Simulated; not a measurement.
# Ag2InLa, HSE06: a self-consistent calculation at fixed positions

Program: an electronic-structure code (development build), plane waves with its own PAW datasets. The cell is strained, with displaced atoms. It was generated, and needn't be a real material.

## Input

Lengths are in Å, energies in eV and positions fractional. Keys for the starting density, mixing and convergence are left out.

```yaml
crystal:
  lattice:
    - [-0.028257, 3.536606, 3.550238]
    - [3.568563, -0.045241, 3.567222]
    - [3.556601, 3.541627, -0.033278]
  atoms:
    - { symbol: Ag, position: [0.243371, 0.266301, 0.240043] }
    - { symbol: Ag, position: [0.739437, 0.739628, 0.773406] }
    - { symbol: In, position: [0.012235, 0.984445, 0.979286] }
    - { symbol: La, position: [0.487652, 0.50193, 0.50913] }
kpoints:
  mp_grid: { grid: [3, 3, 3], shift: [0, 0, 0] }
magnetization:
  spin_polarized: false
scf:
  occupations: { method: fermi_dirac }
hamiltonian:
  pseudopotentials: { kind: paw }
  xc: hse06
basis:
  ecutwfc: 420
```

## Result

The hybrid ran on the mesh above. Its free energy and density were then corrected to a 4×4×4 mesh, by adding the change that a PBE run showed between the two meshes.

- Free energy: -27045.4960 eV per cell, -6761.3740 eV per atom (its zero depends on the PAW datasets)
- Valence electrons: 62
- k-points at the start of the run: 14
- Spin: not polarised

Electrons near each atom are the smooth valence density's integral over a sphere (radii in Å: Ag 1.40, In 1.40, La 1.40). The spheres may overlap, only waves up to 11 Å⁻¹ are summed, and the values aren't ionic charges.

| Atom | Electrons |
|---|---|
| Ag 1 | 18.14 |
| Ag 2 | 18.14 |
| In 3 | 11.45 |
| La 4 | 8.21 |

Long-wave Fourier components of the smooth valence density, as the integral over the cell of the density times exp(-iG·r), in electrons:

| h k l | d, Å | Re | Im |
|---|---|---|---|
| 0 1 0 | 4.152 | 0.81 | 1.05 |
| 0 0 1 | 4.134 | 6.52 | 1.45 |
| 1 0 0 | 4.126 | 3.04 | -1.23 |
| 1 1 1 | 4.083 | 3.07 | 1.38 |
| 0 1 1 | 3.576 | -14.7 | 3.33 |
| 1 1 0 | 3.575 | -14.3 | -0.48 |
| 1 0 1 | 3.561 | -14.4 | 0.24 |
| 0 1 -1 | 2.541 | 30.8 | 0.43 |
| 1 -1 0 | 2.538 | 31.0 | 0.74 |
| 1 0 -1 | 2.534 | 30.7 | 1.16 |
| 1 2 1 | 2.523 | 30.7 | 0.99 |
| 1 1 2 | 2.509 | 30.3 | 0.55 |
| 2 1 1 | 2.505 | 30.7 | 1.72 |
| 1 1 -1 | 2.164 | -0.30 | -1.09 |

This state isn't known to be the ground state.
